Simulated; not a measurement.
# Au2Cu2Se10K2, PBE: a self-consistent calculation at fixed positions

Program: an electronic-structure code (development build), plane waves with its own PAW datasets. The cell is a known structure type with other elements put in, then strained and with its atoms displaced. It was generated, and needn't be a real material.

## Input

Lengths are in Å, energies in eV and positions fractional. Keys for the starting density, mixing and convergence are left out.

```yaml
crystal:
  lattice:
    - [6.146652, -0.050732, 0.118149]
    - [-0.060004, 7.39071, -0.081639]
    - [-1.739189, -0.081522, 8.764551]
  atoms:
    - { symbol: Au, position: [0.483522, 0.99854, 0.500072] }
    - { symbol: Au, position: [0.485539, 0.490055, 0.494443] }
    - { symbol: Cu, position: [0.145967, 0.24483, 0.608256] }
    - { symbol: Cu, position: [0.880539, 0.756506, 0.389316] }
    - { symbol: Se, position: [0.737492, 0.256696, 0.648507] }
    - { symbol: Se, position: [0.26708, 0.756401, 0.378157] }
    - { symbol: Se, position: [0.745131, 0.239855, 0.888151] }
    - { symbol: Se, position: [0.297186, 0.7558, 0.101993] }
    - { symbol: Se, position: [0.02826, 0.745796, 0.655565] }
    - { symbol: Se, position: [0.975536, 0.265559, 0.34335] }
    - { symbol: Se, position: [0.327667, 0.992261, 0.727613] }
    - { symbol: Se, position: [0.690947, 0.483575, 0.27526] }
    - { symbol: Se, position: [0.698794, 0.012634, 0.271214] }
    - { symbol: Se, position: [0.334409, 0.519485, 0.727672] }
    - { symbol: K, position: [0.22833, 0.256557, 0.062502] }
    - { symbol: K, position: [0.723017, 0.742574, 0.93745] }
kpoints:
  mp_grid: { grid: [3, 3, 2], shift: [0.5, 0.0, 0.5] }
magnetization:
  spin_polarized: false
scf:
  occupations: { method: fermi_dirac, width: 0.0126 }
  lower_state_search: "off"
hamiltonian:
  pseudopotentials: { kind: paw }
  xc: pbe
basis:
  ecutwfc: 420
```

## Result

- Free energy: -97318.1862 eV per cell, -6082.3866 eV per atom (its zero depends on the PAW datasets)
- Energy extrapolated to zero smearing: -97318.1829 eV per cell
- Valence electrons: 254
- k-points at the start of the run: 9
- Spin: not polarised

Electrons near each atom are the smooth valence density's integral over a sphere (radii in Å: Au 1.40, Cu 1.40, Se 1.40, K 1.40). The spheres may overlap, only waves up to 11 Å⁻¹ are summed, and the values aren't ionic charges.

| Atom | Electrons |
|---|---|
| Au 1 | 18.03 |
| Au 2 | 17.97 |
| Cu 3 | 18.60 |
| Cu 4 | 18.69 |
| Se 5 | 15.28 |
| Se 6 | 15.20 |
| Se 7 | 15.16 |
| Se 8 | 14.86 |
| Se 9 | 14.95 |
| Se 10 | 15.03 |
| Se 11 | 15.08 |
| Se 12 | 15.03 |
| Se 13 | 14.95 |
| Se 14 | 15.04 |
| K 15 | 7.84 |
| K 16 | 7.83 |

Long-wave Fourier components of the smooth valence density, as its integral over the cell times exp(-iG·r), in electrons:

| h k l | d, Å | Re | Im |
|---|---|---|---|
| 0 0 1 | 8.795 | -70.4 | 1.55 |
| 0 1 0 | 7.389 | 0.42 | -0.96 |
| 1 0 0 | 6.051 | -12.6 | -3.00 |
| 0 1 -1 | 5.718 | -26.2 | -0.89 |
| 0 1 1 | 5.598 | 27.6 | 0.49 |
| 1 0 -1 | 5.454 | -26.7 | 9.76 |
| 1 -1 0 | 4.728 | -23.2 | 2.25 |
| 1 1 0 | 4.636 | 23.2 | -4.44 |
| 1 0 1 | 4.620 | 25.4 | 2.40 |
| 1 -1 -1 | 4.398 | -17.3 | 9.19 |
| 0 0 2 | 4.397 | -12.0 | 2.21 |
| 1 1 -1 | 4.378 | 16.0 | -6.51 |
| 1 -1 1 | 3.965 | 2.08 | 6.55 |
| 1 0 -2 | 3.899 | 33.5 | -13.7 |

This state isn't known to be the ground state.
